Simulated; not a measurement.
# Nb2Ru6, a composed functional: a self-consistent calculation at fixed positions

Program: an electronic-structure code (development build), plane waves with its own PAW datasets. The cell is strained, with displaced atoms. It was generated, and needn't be a real material.

## Input

Lengths are in Å, energies in eV and positions fractional. Keys for the starting density, mixing and convergence are left out.

```yaml
crystal:
  lattice:
    - [3.856517, -0.024601, -3.859339]
    - [-0.017395, 3.869973, 0.007206]
    - [3.867064, -0.010189, 3.869886]
  atoms:
    - { symbol: Nb, position: [0.012012, 0.009997, 0.004863] }
    - { symbol: Nb, position: [0.500141, 0.99905, 0.50158] }
    - { symbol: Ru, position: [0.243529, 0.500009, 0.75118] }
    - { symbol: Ru, position: [0.749695, 0.501095, 0.251275] }
    - { symbol: Ru, position: [0.994234, 0.995853, 0.498048] }
    - { symbol: Ru, position: [0.499444, 0.985509, 0.9917] }
    - { symbol: Ru, position: [0.240691, 0.492222, 0.255488] }
    - { symbol: Ru, position: [0.750056, 0.484496, 0.742022] }
kpoints:
  mp_grid: { grid: [2, 3, 2], shift: [0, 0, 0] }
magnetization:
  spin_polarized: false
scf:
  occupations: { method: fermi_dirac }
hamiltonian:
  pseudopotentials: { kind: paw }
  xc:
    exchange: pbe
    correlation: pbe
    exx: { coeff: 0.286, omega: 0.261 }
basis:
  ecutwfc: 420
```

## Result

The hybrid ran on the mesh above. Its free energy and density were then corrected to a 4×5×4 mesh, by adding the change that a PBE run showed between the two meshes.

- Free energy: -44394.2722 eV per cell, -5549.2840 eV per atom (its zero depends on the PAW datasets)
- Valence electrons: 122
- k-points at the start of the run: 8
- Spin: not polarised

Electrons near each atom are the smooth valence density's integral over a sphere (radii in Å: Nb 1.40, Ru 1.40). The spheres may overlap, only waves up to 11 Å⁻¹ are summed, and the values aren't ionic charges.

| Atom | Electrons |
|---|---|
| Nb 1 | 11.54 |
| Nb 2 | 11.52 |
| Ru 3 | 15.45 |
| Ru 4 | 15.42 |
| Ru 5 | 15.47 |
| Ru 6 | 15.41 |
| Ru 7 | 15.45 |
| Ru 8 | 15.43 |

Long-wave Fourier components of the smooth valence density, as its integral over the cell times exp(-iG·r), in electrons:

| h k l | d, Å | Re | Im |
|---|---|---|---|
| 0 0 1 | 5.471 | -1.18 | 0.32 |
| 1 0 0 | 5.456 | 1.29 | -0.30 |
| 0 1 0 | 3.870 | -6.27 | -0.77 |
| 1 0 -1 | 3.865 | -6.31 | -0.21 |
| 1 0 1 | 3.862 | -6.27 | -2.80 |
| 1 -1 0 | 3.170 | -1.38 | 0.99 |
| 0 1 -1 | 3.165 | 0.30 | -0.07 |
| 0 1 1 | 3.154 | 1.30 | 0.53 |
| 1 1 0 | 3.143 | -0.61 | -1.36 |
| 1 -1 1 | 2.746 | -5.66 | -1.21 |
| 1 -1 -1 | 2.740 | -5.46 | 2.89 |
| 0 0 2 | 2.735 | -5.62 | 0.64 |
| 1 1 -1 | 2.729 | -5.56 | -2.61 |
| 2 0 0 | 2.728 | -5.61 | -2.02 |

This state isn't known to be the ground state.
